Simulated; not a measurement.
# HoRe, LDA: a self-consistent calculation at fixed positions

Program: an electronic-structure code (development build), plane waves with its own PAW datasets. The cell is a known structure type with other elements put in, then strained and with its atoms displaced. It was generated, and needn't be a real material.

## Input

Lengths are in Å, energies in eV and positions fractional. Keys for the starting density, mixing and convergence are left out.

```yaml
crystal:
  lattice:
    - [0.06217, 2.697231, 2.759717]
    - [2.857076, 0.035259, 2.786628]
    - [2.891836, 2.758902, 0.000499]
  atoms:
    - { symbol: Ho, position: [0.057589, 0.934214, 0.058114] }
    - { symbol: Re, position: [0.565982, 0.449427, 0.55032] }
kpoints:
  mp_grid: { grid: [6, 6, 6], shift: [0.0, 0.5, 0.5] }
magnetization:
  spin_polarized: false
scf:
  occupations: { method: cold, width: 0.0631 }
  lower_state_search: "off"
hamiltonian:
  pseudopotentials: { kind: paw }
  xc: lda
basis:
  ecutwfc: 420
```

## Result

- Free energy: -21702.7183 eV per cell, -10851.3591 eV per atom (its zero depends on the PAW datasets)
- Energy extrapolated to zero smearing: -21702.7218 eV per cell
- Valence electrons: 36
- k-points at the start of the run: 108
- Spin: not polarised

Electrons near each atom are the smooth valence density's integral over a sphere (radii in Å: Ho 1.40, Re 1.40). The spheres may overlap, only waves up to 11 Å⁻¹ are summed, and the values aren't ionic charges.

| Atom | Electrons |
|---|---|
| Ho 1 | 19.38 |
| Re 2 | 13.62 |

Long-wave Fourier components of the smooth valence density, as its integral over the cell times exp(-iG·r), in electrons:

| h k l | d, Å | Re | Im |
|---|---|---|---|
| 0 0 1 | 3.240 | 4.89 | -2.34 |
| 1 1 1 | 3.240 | 5.45 | -0.83 |
| 0 1 0 | 3.186 | 4.63 | 2.95 |
| 1 0 0 | 3.145 | 5.20 | -1.48 |
| 0 1 1 | 2.842 | 20.8 | 0.64 |
| 1 1 0 | 2.773 | 20.3 | -0.06 |
| 1 0 1 | 2.709 | 14.8 | -13.2 |
| 1 1 2 | 1.996 | 10.6 | -8.86 |
| 1 2 1 | 1.995 | 13.8 | 0.50 |
| 1 0 -1 | 1.975 | 13.6 | -0.41 |
| 0 1 -1 | 1.947 | 9.90 | 8.89 |
| 2 1 1 | 1.928 | 9.83 | -8.69 |
| 1 -1 0 | 1.927 | 9.53 | -9.09 |
| 1 2 2 | 1.722 | 4.28 | -0.65 |

This state isn't known to be the ground state.
